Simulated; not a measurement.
# B2Ho, r2SCAN: a self-consistent calculation at fixed positions

Program: an electronic-structure code (development build), plane waves with its own PAW datasets. The cell is a slab in vacuum. It was generated, and needn't be a real material.

## Input

Lengths are in Å, energies in eV and positions fractional. Keys for the starting density, mixing and convergence are left out.

```yaml
crystal:
  lattice:
    - [3.208166, 0.0, 0.0]
    - [-1.624599, 4.644829, 0.0]
    - [0.0, 0.0, 11.193348]
  atoms:
    - { symbol: B, position: [0.867928, 0.251448, 0.122391] }
    - { symbol: B, position: [0.433232, 0.382311, 0.062641] }
    - { symbol: Ho, position: [0.125137, 0.788496, 0.097061] }
kpoints:
  mp_grid: { grid: [6, 4, 1], shift: [0.0, 0.5, 0.0] }
magnetization:
  spin_polarized: false
scf:
  occupations: { method: fermi_dirac, width: 0.0958 }
  lower_state_search: standard
hamiltonian:
  pseudopotentials: { kind: paw }
  xc: r2scan
basis:
  ecutwfc: 500
```

## Result

- Free energy: -11638.8535 eV per cell, -3879.6178 eV per atom (its zero depends on the PAW datasets)
- Energy extrapolated to zero smearing: -11638.7038 eV per cell
- Valence electrons: 27
- k-points at the start of the run: 12
- Spin: not polarised

Electrons near each atom are the smooth valence density's integral over a sphere (radii in Å: B 1.15, Ho 1.40). The spheres may overlap, only waves up to 11 Å⁻¹ are summed, and the values aren't ionic charges.

| Atom | Electrons |
|---|---|
| B 1 | 2.73 |
| B 2 | 2.77 |
| Ho 3 | 19.01 |

Long-wave Fourier components of the smooth valence density, as the integral over the cell of the density times exp(-iG·r), in electrons:

| h k l | d, Å | Re | Im |
|---|---|---|---|
| 0 0 1 | 11.193 | 21.2 | -14.6 |
| 0 0 2 | 5.597 | 8.03 | -21.2 |
| 0 1 0 | 4.645 | 2.29 | 12.5 |
| 0 1 1 | 4.290 | 8.75 | 8.54 |
| 0 1 -1 | 4.290 | -5.35 | 11.8 |
| 0 0 3 | 3.731 | -4.55 | -18.2 |
| 0 1 2 | 3.574 | 11.5 | 1.73 |
| 0 1 -2 | 3.574 | -11.0 | 6.69 |
| 1 -1 0 | 3.037 | -6.70 | -11.0 |
| 1 0 0 | 3.028 | 9.19 | -9.05 |
| 1 -1 1 | 2.931 | -11.2 | -4.90 |
| 1 -1 -1 | 2.931 | 0.87 | -13.1 |
| 1 0 1 | 2.923 | 2.29 | -12.9 |
| 1 0 -1 | 2.923 | 12.1 | -1.95 |

This state isn't known to be the ground state. Spin polarisation was switched off, and a magnetic state may lie much lower.
